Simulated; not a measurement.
# Cu2As2Tm2, r2SCAN: a self-consistent calculation at fixed positions

Program: an electronic-structure code (development build), plane waves with its own PAW datasets. The cell is a known structure type with other elements put in, then strained and with its atoms displaced. It was generated, and needn't be a real material.

## Input

Lengths are in Å, energies in eV and positions fractional. Keys for the starting density, mixing and convergence are left out.

```yaml
crystal:
  lattice:
    - [4.319236, 0.034984, -0.008691]
    - [0.034984, 4.177762, -0.059448]
    - [-0.013687, -0.093622, 6.300667]
  atoms:
    - { symbol: Cu, position: [0.004756, 0.022261, 0.012752] }
    - { symbol: Cu, position: [0.503438, 0.504899, 0.011803] }
    - { symbol: As, position: [0.532603, 0.01325, 0.683601] }
    - { symbol: As, position: [0.001145, 0.497113, 0.328699] }
    - { symbol: Tm, position: [0.499868, 0.996448, 0.247992] }
    - { symbol: Tm, position: [0.999072, 0.504905, 0.755368] }
kpoints:
  mp_grid: { grid: [4, 4, 3], shift: [0.5, 0.5, 0.0] }
magnetization:
  spin_polarized: false
scf:
  occupations: { method: fermi_dirac }
  lower_state_search: standard
hamiltonian:
  pseudopotentials: { kind: paw }
  xc: r2scan
basis:
  ecutwfc: 500
```

## Result

- Free energy: -48838.1956 eV per cell, -8139.6993 eV per atom (its zero depends on the PAW datasets)
- Energy extrapolated to zero smearing: -48837.9049 eV per cell
- Valence electrons: 114
- k-points at the start of the run: 24
- Spin: not polarised

Electrons near each atom are the smooth valence density's integral over a sphere (radii in Å: Cu 1.40, As 1.40, Tm 1.40). The spheres may overlap, only waves up to 11 Å⁻¹ are summed, and the values aren't ionic charges.

| Atom | Electrons |
|---|---|
| Cu 1 | 18.65 |
| Cu 2 | 18.64 |
| As 3 | 14.07 |
| As 4 | 14.09 |
| Tm 5 | 21.12 |
| Tm 6 | 21.08 |

Long-wave Fourier components of the smooth valence density, as its integral over the cell times exp(-iG·r), in electrons:

| h k l | d, Å | Re | Im |
|---|---|---|---|
| 0 0 1 | 6.299 | 24.4 | -2.28 |
| 1 0 0 | 4.319 | 0.24 | 2.36 |
| 0 1 0 | 4.176 | -0.18 | -2.01 |
| 1 0 -1 | 3.568 | 1.77 | -15.6 |
| 1 0 1 | 3.556 | -2.81 | 13.5 |
| 0 1 -1 | 3.528 | -0.11 | 13.3 |
| 0 1 1 | 3.435 | 0.66 | -15.5 |
| 0 0 2 | 3.149 | -15.6 | -2.93 |
| 1 1 0 | 3.027 | -22.4 | -0.46 |
| 1 -1 0 | 2.978 | -22.3 | 2.96 |
| 1 1 -1 | 2.754 | 38.7 | -2.03 |
| 1 -1 1 | 2.711 | 35.3 | -1.33 |
| 1 1 1 | 2.703 | 31.3 | -6.17 |
| 1 -1 -1 | 2.674 | 34.7 | 3.42 |

This state isn't known to be the ground state.
